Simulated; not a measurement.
# NiO2H2Lu2N2, r2SCAN: a self-consistent calculation at fixed positions

Program: an electronic-structure code (development build), plane waves with its own PAW datasets. The cell is a stack of two films. It was generated, and needn't be a real material.

## Input

Lengths are in Å, energies in eV and positions fractional. Keys for the starting density, mixing and convergence are left out.

```yaml
crystal:
  lattice:
    - [3.232455, -0.016554, 0.007352]
    - [-1.595176, -4.083675, 0.023681]
    - [0.017406, -0.050933, 7.727517]
  atoms:
    - { symbol: Ni, position: [0.19428, 0.013984, 0.195431] }
    - { symbol: O, position: [0.86904, 0.239067, 0.151384] }
    - { symbol: O, position: [0.554795, 0.763861, 0.228913] }
    - { symbol: H, position: [0.898126, 0.403704, 0.220912] }
    - { symbol: H, position: [0.463161, 0.583526, 0.118508] }
    - { symbol: Lu, position: [0.338614, 0.582363, 0.651072] }
    - { symbol: Lu, position: [0.023223, 0.979285, 0.905557] }
    - { symbol: "N", position: [0.982869, 0.989673, 0.521301] }
    - { symbol: "N", position: [0.674337, 0.258871, 0.779544] }
kpoints:
  mp_grid: { grid: [6, 5, 3], shift: [0.0, 0.0, 0.0] }
magnetization:
  spin_polarized: true
scf:
  occupations: { method: fermi_dirac }
hamiltonian:
  pseudopotentials: { kind: paw }
  xc: r2scan
basis:
  ecutwfc: 500
```

## Result

- Free energy: -37269.0243 eV per cell, -4141.0027 eV per atom (its zero depends on the PAW datasets)
- Energy extrapolated to zero smearing: -37268.9897 eV per cell
- Valence electrons: 92
- k-points at the start of the run: 46
- Spin: collinear
- Total spin moment of the cell: about 1.4 μB

Electrons near each atom are the smooth valence density's integral over a sphere (radii in Å: Ni 1.38, O 0.95, H 0.66, Lu 1.40, N 1.02). The spheres may overlap, only waves up to 11 Å⁻¹ are summed, and the values aren't ionic charges. The spin moments are the program's own, from other spheres that don't overlap.

| Atom | Electrons | Spin moment, μB |
|---|---|---|
| Ni 1 | 18.76 | 0.59 |
| O 2 | 6.11 | 0.02 |
| O 3 | 5.76 | 0.04 |
| H 4 | 1.31 | 0.00 |
| H 5 | 0.76 | 0.00 |
| Lu 6 | 22.99 | -0.05 |
| Lu 7 | 23.31 | -0.06 |
| N 8 | 4.47 | 0.93 |
| N 9 | 4.88 | 0.14 |

Long-wave Fourier components of the smooth valence density, as its integral over the cell times exp(-iG·r), in electrons:

| h k l | d, Å | Re | Im |
|---|---|---|---|
| 0 0 1 | 7.727 | 12.5 | 9.27 |
| 0 1 0 | 4.091 | 21.2 | 7.03 |
| 0 0 2 | 3.864 | -17.6 | -16.4 |
| 0 1 1 | 3.636 | 20.4 | -23.0 |
| 0 1 -1 | 3.596 | 31.4 | 9.19 |
| 1 0 0 | 3.017 | 13.3 | -21.5 |
| 1 -1 0 | 2.996 | 21.4 | 6.44 |
| 0 1 2 | 2.828 | 7.53 | 19.8 |
| 1 0 1 | 2.819 | 20.1 | 2.41 |
| 1 0 -1 | 2.802 | 15.3 | 5.82 |
| 1 -1 -1 | 2.794 | 23.1 | -18.6 |
| 1 -1 1 | 2.792 | -4.11 | -11.8 |
| 0 1 -2 | 2.791 | 0.41 | -19.8 |
| 0 0 3 | 2.576 | -9.19 | 27.2 |

This state isn't known to be the ground state.
